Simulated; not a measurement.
# Zn4As2O10, r2SCAN: a self-consistent calculation at fixed positions

Program: an electronic-structure code (development build), plane waves with its own PAW datasets. The cell is strained, with displaced atoms. It was generated, and needn't be a real material.

## Input

Lengths are in Å, energies in eV and positions fractional. Keys for the starting density, mixing and convergence are left out.

```yaml
crystal:
  lattice:
    - [5.713229, 0.037279, 0.022833]
    - [1.543544, 6.465131, 0.029039]
    - [-0.209801, -1.384133, 5.376937]
  atoms:
    - { symbol: Zn, position: [0.770611, 0.523331, 0.376707] }
    - { symbol: Zn, position: [0.261035, 0.490653, 0.589419] }
    - { symbol: Zn, position: [0.24865, 0.174635, 0.017695] }
    - { symbol: Zn, position: [0.732711, 0.803498, 0.98728] }
    - { symbol: As, position: [0.724031, 0.271052, 0.833089] }
    - { symbol: As, position: [0.247598, 0.723208, 0.124081] }
    - { symbol: O, position: [0.05616, 0.141743, 0.746509] }
    - { symbol: O, position: [0.039473, 0.818609, 0.276817] }
    - { symbol: O, position: [0.618981, 0.110414, 0.935013] }
    - { symbol: O, position: [0.386793, 0.848568, 0.057048] }
    - { symbol: O, position: [0.571342, 0.337938, 0.600482] }
    - { symbol: O, position: [0.377828, 0.680823, 0.394465] }
    - { symbol: O, position: [0.25472, 0.51864, 0.944996] }
    - { symbol: O, position: [0.775649, 0.488785, 0.022738] }
    - { symbol: O, position: [0.118868, 0.322583, 0.381561] }
    - { symbol: O, position: [0.912074, 0.704622, 0.690951] }
kpoints:
  mp_grid: { grid: [3, 3, 4], shift: [0.5, 0.5, 0.5] }
magnetization:
  spin_polarized: false
scf:
  occupations: { method: fermi_dirac }
  lower_state_search: "off"
hamiltonian:
  pseudopotentials: { kind: paw }
  xc: r2scan
total_charge: 1
basis:
  ecutwfc: 500
```

## Result

- Free energy: -28706.2630 eV per cell, -1794.1414 eV per atom (its zero depends on the PAW datasets)
- Energy extrapolated to zero smearing: -28706.0691 eV per cell
- Valence electrons: 137
- k-points at the start of the run: 18
- Spin: not polarised

Electrons near each atom are the smooth valence density's integral over a sphere (radii in Å: Zn 1.40, As 1.40, O 0.95). The spheres may overlap, only waves up to 11 Å⁻¹ are summed, and the values aren't ionic charges.

| Atom | Electrons |
|---|---|
| Zn 1 | 11.23 |
| Zn 2 | 12.47 |
| Zn 3 | 11.45 |
| Zn 4 | 11.60 |
| As 5 | 17.10 |
| As 6 | 20.76 |
| O 7 | 5.57 |
| O 8 | 6.21 |
| O 9 | 5.96 |
| O 10 | 6.39 |
| O 11 | 5.89 |
| O 12 | 5.72 |
| O 13 | 6.19 |
| O 14 | 5.88 |
| O 15 | 5.60 |
| O 16 | 5.51 |

Long-wave Fourier components of the smooth valence density, as its integral over the cell times exp(-iG·r), in electrons:

| h k l | d, Å | Re | Im |
|---|---|---|---|
| 0 1 0 | 6.257 | -23.9 | 4.13 |
| 1 0 0 | 5.547 | 0.62 | -5.95 |
| 0 0 1 | 5.383 | 24.6 | 2.72 |
| 1 1 0 | 4.747 | 8.60 | 2.27 |
| 0 1 -1 | 4.689 | -4.46 | 2.57 |
| 1 0 1 | 3.912 | -22.8 | -0.59 |
| 1 1 -1 | 3.893 | 10.4 | -5.30 |
| 1 0 -1 | 3.816 | 8.50 | 4.14 |
| 1 -1 0 | 3.734 | -8.18 | -2.83 |
| 0 1 1 | 3.660 | 46.3 | 5.91 |
| 1 -1 1 | 3.334 | -12.7 | 2.41 |
| 1 1 1 | 3.300 | -19.3 | -2.01 |
| 0 2 0 | 3.129 | -21.3 | -3.50 |
| 1 2 0 | 3.053 | -12.7 | -1.16 |

This state isn't known to be the ground state.
